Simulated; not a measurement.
# Sr3ZrH8, PBE: a self-consistent calculation at fixed positions

Program: an electronic-structure code (development build), plane waves with its own PAW datasets. The cell is a crystal's, with a point defect. It was generated, and needn't be a real material.

## Input

Lengths are in Å, energies in eV and positions fractional. Keys for the starting density, mixing and convergence are left out.

```yaml
crystal:
  lattice:
    - [7.057624, -0.158578, -0.032715]
    - [-0.137435, 5.936453, 0.071518]
    - [-0.017264, 0.043547, 3.72808]
  atoms:
    - { symbol: Sr, position: [0.012, 0.234902, 0.248094] }
    - { symbol: Sr, position: [0.98307, 0.756107, 0.786228] }
    - { symbol: Sr, position: [0.512372, 0.262796, 0.785428] }
    - { symbol: Zr, position: [0.487237, 0.757854, 0.236887] }
    - { symbol: H, position: [0.432007, 0.234752, 0.280122] }
    - { symbol: H, position: [0.568954, 0.755739, 0.697095] }
    - { symbol: H, position: [0.932824, 0.269363, 0.782132] }
    - { symbol: H, position: [0.076237, 0.713869, 0.260627] }
    - { symbol: H, position: [0.748538, 0.994828, 0.267697] }
    - { symbol: H, position: [0.265425, 0.989552, 0.748637] }
    - { symbol: H, position: [0.220659, 0.515058, 0.788193] }
    - { symbol: H, position: [0.754605, 0.498613, 0.255532] }
kpoints:
  mp_grid: { grid: [3, 3, 5], shift: [0.5, 0.0, 0.5] }
magnetization:
  spin_polarized: false
scf:
  occupations: { method: fermi_dirac, width: 0.0576 }
hamiltonian:
  pseudopotentials: { kind: paw }
  xc: pbe
basis:
  ecutwfc: 420
```

## Result

- Free energy: -14942.9877 eV per cell, -1245.2490 eV per atom (its zero depends on the PAW datasets)
- Energy extrapolated to zero smearing: -14942.9591 eV per cell
- Valence electrons: 50
- k-points at the start of the run: 23
- Spin: not polarised

Electrons near each atom are the smooth valence density's integral over a sphere (radii in Å: Sr 1.40, Zr 1.40, H 0.66). The spheres may overlap, only waves up to 11 Å⁻¹ are summed, and the values aren't ionic charges.

| Atom | Electrons |
|---|---|
| Sr 1 | 8.24 |
| Sr 2 | 8.24 |
| Sr 3 | 8.26 |
| Zr 4 | 9.87 |
| H 5 | 0.71 |
| H 6 | 0.72 |
| H 7 | 0.75 |
| H 8 | 0.72 |
| H 9 | 0.63 |
| H 10 | 0.62 |
| H 11 | 0.62 |
| H 12 | 0.61 |

Long-wave Fourier components of the smooth valence density, as its integral over the cell times exp(-iG·r), in electrons:

| h k l | d, Å | Re | Im |
|---|---|---|---|
| 1 0 0 | 7.052 | -1.89 | 0.02 |
| 0 1 0 | 5.931 | 0.62 | 1.92 |
| 1 -1 0 | 4.644 | 0.20 | 1.52 |
| 1 1 0 | 4.441 | 0.37 | -1.58 |
| 0 0 1 | 3.727 | 2.96 | -1.75 |
| 2 0 0 | 3.526 | 22.2 | 0.40 |
| 1 0 -1 | 3.307 | 0.13 | -1.52 |
| 1 0 1 | 3.284 | -0.01 | 1.33 |
| 0 1 1 | 3.190 | 0.95 | -0.77 |
| 0 1 -1 | 3.123 | -1.50 | 1.08 |
| 2 -1 0 | 3.093 | 1.27 | -0.39 |
| 2 1 0 | 2.972 | -0.46 | 1.47 |
| 0 2 0 | 2.965 | -19.4 | 0.58 |
| 1 -1 -1 | 2.941 | -16.4 | -1.63 |

This state isn't known to be the ground state.
